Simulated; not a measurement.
# Li3CaB2, BLYP: a self-consistent calculation at fixed positions

Program: an electronic-structure code (development build), plane waves with its own PAW datasets. The cell is a known structure type with other elements put in, at an estimated volume, with no exact symmetry. It was generated, and needn't be a real material.

## Input

Lengths are in Å, energies in eV and positions fractional. Keys for the starting density, mixing and convergence are left out.

```yaml
crystal:
  lattice:
    - [5.46154146, -0.02818751, -0.01155858]
    - [-2.75518205, 4.72389499, -0.00157585]
    - [-0.00607787, -0.00446624, 2.87024618]
  atoms:
    - { symbol: Li, position: [0.494985, 0.000786, 0.981176] }
    - { symbol: Li, position: [0.482869, 0.486065, 0.040794] }
    - { symbol: Li, position: [0.982343, 0.490491, 0.990809] }
    - { symbol: Ca, position: [0.989528, 0.999021, 0.486168] }
    - { symbol: B, position: [0.339551, 0.679844, 0.482695] }
    - { symbol: B, position: [0.661724, 0.327206, 0.470004] }
kpoints:
  mp_grid: { grid: [4, 4, 6], shift: [0.5, 0.5, 0.5] }
magnetization:
  spin_polarized: false
scf:
  occupations: { method: fermi_dirac }
  lower_state_search: "off"
hamiltonian:
  pseudopotentials: { kind: paw }
  xc: blyp
basis:
  ecutwfc: 420
```

## Result

- Free energy: -2746.2023 eV per cell, -457.7004 eV per atom (its zero depends on the PAW datasets)
- Energy extrapolated to zero smearing: -2746.1452 eV per cell
- Valence electrons: 25
- k-points at the start of the run: 48
- Spin: not polarised

Electrons near each atom are the smooth valence density's integral over a sphere (radii in Å: Li 1.40, Ca 1.40, B 1.15). The spheres may overlap, only waves up to 11 Å⁻¹ are summed, and the values aren't ionic charges.

| Atom | Electrons |
|---|---|
| Li 1 | 3.57 |
| Li 2 | 3.47 |
| Li 3 | 3.46 |
| Ca 4 | 8.58 |
| B 5 | 2.46 |
| B 6 | 2.50 |

Long-wave Fourier components of the smooth valence density, as its integral over the cell times exp(-iG·r), in electrons:

| h k l | d, Å | Re | Im |
|---|---|---|---|
| 1 -1 0 | 4.746 | 2.68 | 0.24 |
| 0 1 0 | 4.710 | 3.05 | -0.28 |
| 1 0 0 | 4.704 | 2.62 | 0.45 |
| 0 0 1 | 2.870 | -2.66 | -1.05 |
| 1 -2 0 | 2.734 | 5.61 | 0.39 |
| 2 -1 0 | 2.731 | 5.57 | 0.26 |
| 1 1 0 | 2.710 | 5.51 | 0.29 |
| 1 -1 -1 | 2.458 | -5.50 | 0.61 |
| 1 0 -1 | 2.456 | -5.45 | -0.42 |
| 0 1 -1 | 2.454 | -5.47 | -0.56 |
| 1 -1 1 | 2.454 | -5.55 | -1.38 |
| 0 1 1 | 2.447 | -5.65 | -0.05 |
| 1 0 1 | 2.444 | -5.34 | -0.27 |
| 2 -2 0 | 2.373 | 8.68 | 0.87 |

This state isn't known to be the ground state.
